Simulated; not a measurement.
# PtCdN6C6, r2SCAN: a self-consistent calculation at fixed positions

Program: an electronic-structure code (development build), plane waves with its own PAW datasets. The cell is strained, with displaced atoms. It was generated, and needn't be a real material.

## Input

Lengths are in Å, energies in eV and positions fractional. Keys for the starting density, mixing and convergence are left out.

```yaml
crystal:
  lattice:
    - [-0.00069667, 5.49459129, 5.48731175]
    - [5.49354059, 0.0003226, 5.48629248]
    - [5.49119692, 5.49122835, 0.00266627]
  atoms:
    - { symbol: Pt, position: [0.99639814, 0.99774761, 0.00402381] }
    - { symbol: Cd, position: [0.50059691, 0.49737074, 0.4938639] }
    - { symbol: "N", position: [0.28880919, 0.28312836, 0.71353482] }
    - { symbol: "N", position: [0.72000774, 0.71416038, 0.28578906] }
    - { symbol: "N", position: [0.71870741, 0.2827053, 0.28445173] }
    - { symbol: "N", position: [0.28408543, 0.71771652, 0.71520409] }
    - { symbol: "N", position: [0.28153265, 0.71498755, 0.28887521] }
    - { symbol: "N", position: [0.71865636, 0.28599982, 0.7094344] }
    - { symbol: C, position: [0.1910095, 0.18105999, 0.81717345] }
    - { symbol: C, position: [0.82150625, 0.81543627, 0.18029357] }
    - { symbol: C, position: [0.81458408, 0.18571268, 0.1814199] }
    - { symbol: C, position: [0.1817287, 0.81593909, 0.81593292] }
    - { symbol: C, position: [0.18646162, 0.81830148, 0.18593738] }
    - { symbol: C, position: [0.81216316, 0.19117103, 0.8118427] }
kpoints:
  mp_grid: { grid: [3, 3, 3], shift: [0.0, 0.0, 0.0] }
magnetization:
  spin_polarized: false
scf:
  occupations: { method: fermi_dirac }
  lower_state_search: "off"
hamiltonian:
  pseudopotentials: { kind: paw }
  xc: r2scan
basis:
  ecutwfc: 500
```

## Result

- Free energy: -24617.8492 eV per cell, -1758.4178 eV per atom (its zero depends on the PAW datasets)
- Energy extrapolated to zero smearing: -24617.8492 eV per cell
- Valence electrons: 92
- k-points at the start of the run: 14
- Spin: not polarised

Electrons near each atom are the smooth valence density's integral over a sphere (radii in Å: Pt 1.40, Cd 1.40, N 1.02, C 1.06). The spheres may overlap, only waves up to 11 Å⁻¹ are summed, and the values aren't ionic charges.

| Atom | Electrons |
|---|---|
| Pt 1 | 17.73 |
| Cd 2 | 18.54 |
| N 3 | 5.48 |
| N 4 | 5.44 |
| N 5 | 5.48 |
| N 6 | 5.48 |
| N 7 | 5.51 |
| N 8 | 5.53 |
| C 9 | 4.89 |
| C 10 | 4.91 |
| C 11 | 4.93 |
| C 12 | 4.94 |
| C 13 | 4.94 |
| C 14 | 4.98 |

Long-wave Fourier components of the smooth valence density, as its integral over the cell times exp(-iG·r), in electrons:

| h k l | d, Å | Re | Im |
|---|---|---|---|
| 1 0 0 | 6.342 | 0.35 | 0.44 |
| 1 1 1 | 6.340 | 0.03 | -0.72 |
| 0 1 0 | 6.340 | 0.18 | -0.14 |
| 0 0 1 | 6.336 | -0.17 | -1.02 |
| 1 0 1 | 5.493 | 50.8 | 0.09 |
| 0 1 1 | 5.493 | 50.9 | 0.86 |
| 1 1 0 | 5.486 | 50.9 | 0.80 |
| 1 -1 0 | 3.885 | 19.6 | -0.92 |
| 1 1 2 | 3.883 | 19.8 | 0.98 |
| 2 1 1 | 3.883 | 19.6 | 1.78 |
| 1 2 1 | 3.882 | 19.8 | 1.24 |
| 1 0 -1 | 3.881 | 20.0 | 0.36 |
| 0 1 -1 | 3.880 | 20.0 | 0.22 |
| 2 0 1 | 3.313 | -1.79 | -0.24 |

This state isn't known to be the ground state.
